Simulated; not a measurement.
# SnF2N2H4Li8Bi4Ir4, r2SCAN: a self-consistent calculation at fixed positions

Program: an electronic-structure code (development build), plane waves with its own PAW datasets. The cell is a stack of two films. It was generated, and needn't be a real material.

## Input

Lengths are in Å, energies in eV and positions fractional. Keys for the starting density, mixing and convergence are left out.

```yaml
crystal:
  lattice:
    - [3.940454, -0.03865, -0.006053]
    - [-2.016189, 4.723693, -0.01216]
    - [-0.031205, -0.065831, 20.579443]
  atoms:
    - { symbol: Sn, position: [0.249316, 0.176031, 0.150919] }
    - { symbol: F, position: [0.1041, 0.883111, 0.094931] }
    - { symbol: F, position: [0.401678, 0.482884, 0.207557] }
    - { symbol: "N", position: [0.831115, 0.338795, 0.098239] }
    - { symbol: "N", position: [0.681419, 0.030409, 0.202433] }
    - { symbol: H, position: [0.806064, 0.289507, 0.050789] }
    - { symbol: H, position: [0.566859, 0.81921, 0.02112] }
    - { symbol: H, position: [0.925877, 0.52737, 0.100113] }
    - { symbol: H, position: [0.581922, 0.836094, 0.200768] }
    - { symbol: Li, position: [0.529938, 0.487246, 0.41551] }
    - { symbol: Li, position: [0.198449, 0.824111, 0.60092] }
    - { symbol: Li, position: [0.870391, 0.160401, 0.78795] }
    - { symbol: Li, position: [0.531621, 0.491844, 0.971602] }
    - { symbol: Li, position: [0.532873, 0.489583, 0.276838] }
    - { symbol: Li, position: [0.196155, 0.824729, 0.462594] }
    - { symbol: Li, position: [0.863119, 0.153238, 0.646793] }
    - { symbol: Li, position: [0.522631, 0.492366, 0.834874] }
    - { symbol: Bi, position: [0.867118, 0.158914, 0.369784] }
    - { symbol: Bi, position: [0.530158, 0.483335, 0.555259] }
    - { symbol: Bi, position: [0.196264, 0.820814, 0.740747] }
    - { symbol: Bi, position: [0.864207, 0.157523, 0.925429] }
    - { symbol: Ir, position: [0.18987, 0.820459, 0.323471] }
    - { symbol: Ir, position: [0.866527, 0.155011, 0.507976] }
    - { symbol: Ir, position: [0.529821, 0.485761, 0.695591] }
    - { symbol: Ir, position: [0.19865, 0.826795, 0.881197] }
kpoints:
  mp_grid: { grid: [5, 4, 1], shift: [0.5, 0.0, 0.5] }
magnetization:
  spin_polarized: false
scf:
  occupations: { method: fermi_dirac }
  lower_state_search: "off"
hamiltonian:
  pseudopotentials: { kind: paw }
  xc: r2scan
basis:
  ecutwfc: 500
```

## Result

- Free energy: -107568.6520 eV per cell, -4302.7461 eV per atom (its zero depends on the PAW datasets)
- Energy extrapolated to zero smearing: -107568.5247 eV per cell
- Valence electrons: 194
- k-points at the start of the run: 11
- Spin: not polarised

Electrons near each atom are the smooth valence density's integral over a sphere (radii in Å: Sn 1.40, F 0.96, N 1.02, H 0.66, Li 1.40, Bi 1.40, Ir 1.40). The spheres may overlap, only waves up to 11 Å⁻¹ are summed, and the values aren't ionic charges.

| Atom | Electrons |
|---|---|
| Sn 1 | 12.84 |
| F 2 | 6.84 |
| F 3 | 6.90 |
| N 4 | 5.41 |
| N 5 | 5.01 |
| H 6 | 1.00 |
| H 7 | 0.55 |
| H 8 | 1.27 |
| H 9 | 1.21 |
| Li 10 | 2.74 |
| Li 11 | 2.71 |
| Li 12 | 2.73 |
| Li 13 | 2.68 |
| Li 14 | 4.62 |
| Li 15 | 2.77 |
| Li 16 | 2.76 |
| Li 17 | 2.77 |
| Bi 18 | 12.93 |
| Bi 19 | 12.98 |
| Bi 20 | 12.97 |
| Bi 21 | 12.96 |
| Ir 22 | 15.83 |
| Ir 23 | 15.95 |
| Ir 24 | 15.93 |
| Ir 25 | 15.91 |

Long-wave Fourier components of the smooth valence density, as its integral over the cell times exp(-iG·r), in electrons:

| h k l | d, Å | Re | Im |
|---|---|---|---|
| 0 0 1 | 20.579 | -10.0 | 2.19 |
| 0 0 2 | 10.290 | -9.42 | 4.00 |
| 0 0 3 | 6.860 | -10.6 | 4.53 |
| 0 0 4 | 5.145 | -14.4 | 8.78 |
| 0 1 0 | 4.704 | 12.7 | -7.82 |
| 0 1 -1 | 4.592 | 24.6 | 19.1 |
| 0 1 1 | 4.579 | -2.35 | -7.79 |
| 0 1 -2 | 4.288 | 20.4 | -45.0 |
| 0 1 2 | 4.267 | -8.70 | 0.64 |
| 0 0 5 | 4.116 | -40.4 | 38.4 |
| 0 1 -3 | 3.891 | -9.44 | 19.0 |
| 0 1 3 | 3.868 | -8.44 | 12.2 |
| 1 -1 0 | 3.660 | 0.68 | -3.81 |
| 1 0 0 | 3.609 | 6.52 | -11.1 |

This state isn't known to be the ground state.
